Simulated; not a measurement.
# Se4Cs2Pd3, r2SCAN: a self-consistent calculation at fixed positions

Program: an electronic-structure code (development build), plane waves with its own PAW datasets. The cell is a known structure type with other elements put in, at an estimated volume. It was generated, and needn't be a real material.

## Input

Lengths are in Å, energies in eV and positions fractional. Keys for the starting density, mixing and convergence are left out.

```yaml
crystal:
  lattice:
    - [3.257418, 0.0, 5.512388]
    - [3.258716, -7.280829, 0.0]
    - [3.260015, 0.0, -5.512388]
  atoms:
    - { symbol: Se, position: [0.557, 0.214, 0.22] }
    - { symbol: Se, position: [0.229, 0.214, 0.566] }
    - { symbol: Se, position: [0.443, 0.786, 0.78] }
    - { symbol: Se, position: [0.771, 0.786, 0.434] }
    - { symbol: Cs, position: [0.163, 0.674, 0.163] }
    - { symbol: Cs, position: [0.837, 0.326, 0.837] }
    - { symbol: Pd, position: [0.5, 0.0, 0.5] }
    - { symbol: Pd, position: [0.0, 0.0, 0.5] }
    - { symbol: Pd, position: [0.5, 0.0, 0.0] }
kpoints:
  mp_grid: { grid: [4, 3, 4], shift: [0.5, 0.5, 0.5] }
magnetization:
  spin_polarized: false
scf:
  occupations: { method: fermi_dirac }
  lower_state_search: "off"
hamiltonian:
  pseudopotentials: { kind: paw }
  xc: r2scan
basis:
  ecutwfc: 500
```

## Result

- Free energy: -54249.2465 eV per cell, -6027.6941 eV per atom (its zero depends on the PAW datasets)
- Energy extrapolated to zero smearing: -54249.2461 eV per cell
- Valence electrons: 136
- k-points at the start of the run: 24
- Spin: not polarised

Electrons near each atom are the smooth valence density's integral over a sphere (radii in Å: Se 1.40, Cs 1.40, Pd 1.40). The spheres may overlap, only waves up to 11 Å⁻¹ are summed, and the values aren't ionic charges.

| Atom | Electrons |
|---|---|
| Se 1 | 15.24 |
| Se 2 | 15.24 |
| Se 3 | 15.24 |
| Se 4 | 15.24 |
| Cs 5 | 6.70 |
| Cs 6 | 6.70 |
| Pd 7 | 17.53 |
| Pd 8 | 17.47 |
| Pd 9 | 17.55 |

Long-wave Fourier components of the smooth valence density, as its integral over the cell times exp(-iG·r), in electrons:

| h k l | d, Å | Re | Im |
|---|---|---|---|
| 0 1 0 | 7.281 | 56.6 | 0.00 |
| 1 0 -1 | 5.512 | -32.7 | 0.00 |
| 0 0 1 | 5.236 | -29.5 | 0.00 |
| 0 1 1 | 5.236 | -29.5 | 0.00 |
| 1 0 0 | 5.235 | -31.6 | 0.00 |
| 1 1 0 | 5.235 | -31.6 | 0.00 |
| 1 1 -1 | 4.395 | -25.2 | 0.00 |
| 1 -1 -1 | 4.395 | -25.2 | 0.00 |
| 0 1 -1 | 3.671 | -11.7 | 0.00 |
| 0 2 1 | 3.671 | -11.7 | 0.00 |
| 1 2 0 | 3.671 | -10.7 | 0.00 |
| 1 -1 0 | 3.671 | -10.7 | 0.00 |
| 0 2 0 | 3.640 | -8.80 | 0.00 |
| 1 1 1 | 3.259 | 40.2 | 0.00 |

This state isn't known to be the ground state.
